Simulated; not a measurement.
# Mn2O6La2, PBEsol +U: a self-consistent calculation at fixed positions

Program: an electronic-structure code (development build), plane waves with its own PAW datasets. The cell is a known structure type with other elements put in, at an estimated volume. It was generated, and needn't be a real material.

## Input

Lengths are in Å, energies in eV and positions fractional. Keys for the starting density, mixing and convergence are left out.

```yaml
crystal:
  lattice:
    - [0.0, 3.98309824, 3.98309824]
    - [3.98309824, 0.0, 3.98309824]
    - [3.98309824, 3.98309824, 0.0]
  atoms:
    - { symbol: Mn, position: [0.0, 0.0, 0.0], spin: 4.0 }
    - { symbol: Mn, position: [0.5, 0.5, 0.5], spin: 4.0 }
    - { symbol: O, position: [0.75, 0.25, 0.25] }
    - { symbol: O, position: [0.25, 0.75, 0.75] }
    - { symbol: O, position: [0.25, 0.75, 0.25] }
    - { symbol: O, position: [0.75, 0.25, 0.75] }
    - { symbol: O, position: [0.25, 0.25, 0.75] }
    - { symbol: O, position: [0.75, 0.75, 0.25] }
    - { symbol: La, position: [0.25, 0.25, 0.25] }
    - { symbol: La, position: [0.75, 0.75, 0.75] }
kpoints:
  mp_grid: { grid: [4, 4, 4], shift: [0.0, 0.0, 0.0] }
magnetization:
  spin_polarized: true
scf:
  occupations: { method: fermi_dirac }
hamiltonian:
  pseudopotentials: { kind: paw }
  xc: pbesol
  hubbard:
    projectors: all-electron-ortho-atomic
    sites: [{ species: Mn, l: d, u_eff: 3.78 }]
basis:
  ecutwfc: 420
```

## Result

- Free energy: -23432.0957 eV per cell, -2343.2096 eV per atom (its zero depends on the PAW datasets)
- Energy extrapolated to zero smearing: -23432.0662 eV per cell
- Valence electrons: 88
- k-points at the start of the run: 8
- Spin: collinear
- Total spin moment of the cell: about 8.0 μB

Electrons near each atom are the smooth valence density's integral over a sphere (radii in Å: Mn 1.40, O 0.95, La 1.40). The spheres may overlap, only waves up to 11 Å⁻¹ are summed, and the values aren't ionic charges. The spin moments are the program's own, from other spheres that don't overlap.

| Atom | Electrons | Spin moment, μB |
|---|---|---|
| Mn 1 | 15.10 | 3.50 |
| Mn 2 | 15.10 | 3.50 |
| O 3 | 5.65 | -0.03 |
| O 4 | 5.65 | -0.03 |
| O 5 | 5.65 | -0.03 |
| O 6 | 5.65 | -0.03 |
| O 7 | 5.65 | -0.03 |
| O 8 | 5.65 | -0.03 |
| La 9 | 8.03 | 0.02 |
| La 10 | 8.03 | 0.02 |

Long-wave Fourier components of the smooth valence density, as its integral over the cell times exp(-iG·r), in electrons:

| h k l | d, Å | Re | Im |
|---|---|---|---|
| 0 1 1 | 3.983 | 22.2 | 0.00 |
| 1 0 1 | 3.983 | 22.2 | 0.00 |
| 1 1 0 | 3.983 | 22.2 | 0.00 |
| 0 1 -1 | 2.817 | 18.2 | 0.00 |
| 1 0 -1 | 2.817 | 18.2 | 0.00 |
| 1 1 2 | 2.817 | 18.2 | 0.00 |
| 1 2 1 | 2.817 | 18.2 | 0.00 |
| 1 -1 0 | 2.817 | 18.2 | 0.00 |
| 2 1 1 | 2.817 | 18.2 | 0.00 |
| 0 0 2 | 2.300 | -8.98 | 0.00 |
| 0 2 0 | 2.300 | -8.98 | 0.00 |
| 2 0 0 | 2.300 | -8.98 | 0.00 |
| 2 2 2 | 2.300 | -8.98 | 0.00 |
| 0 2 2 | 1.992 | 35.5 | 0.00 |

This state isn't known to be the ground state.
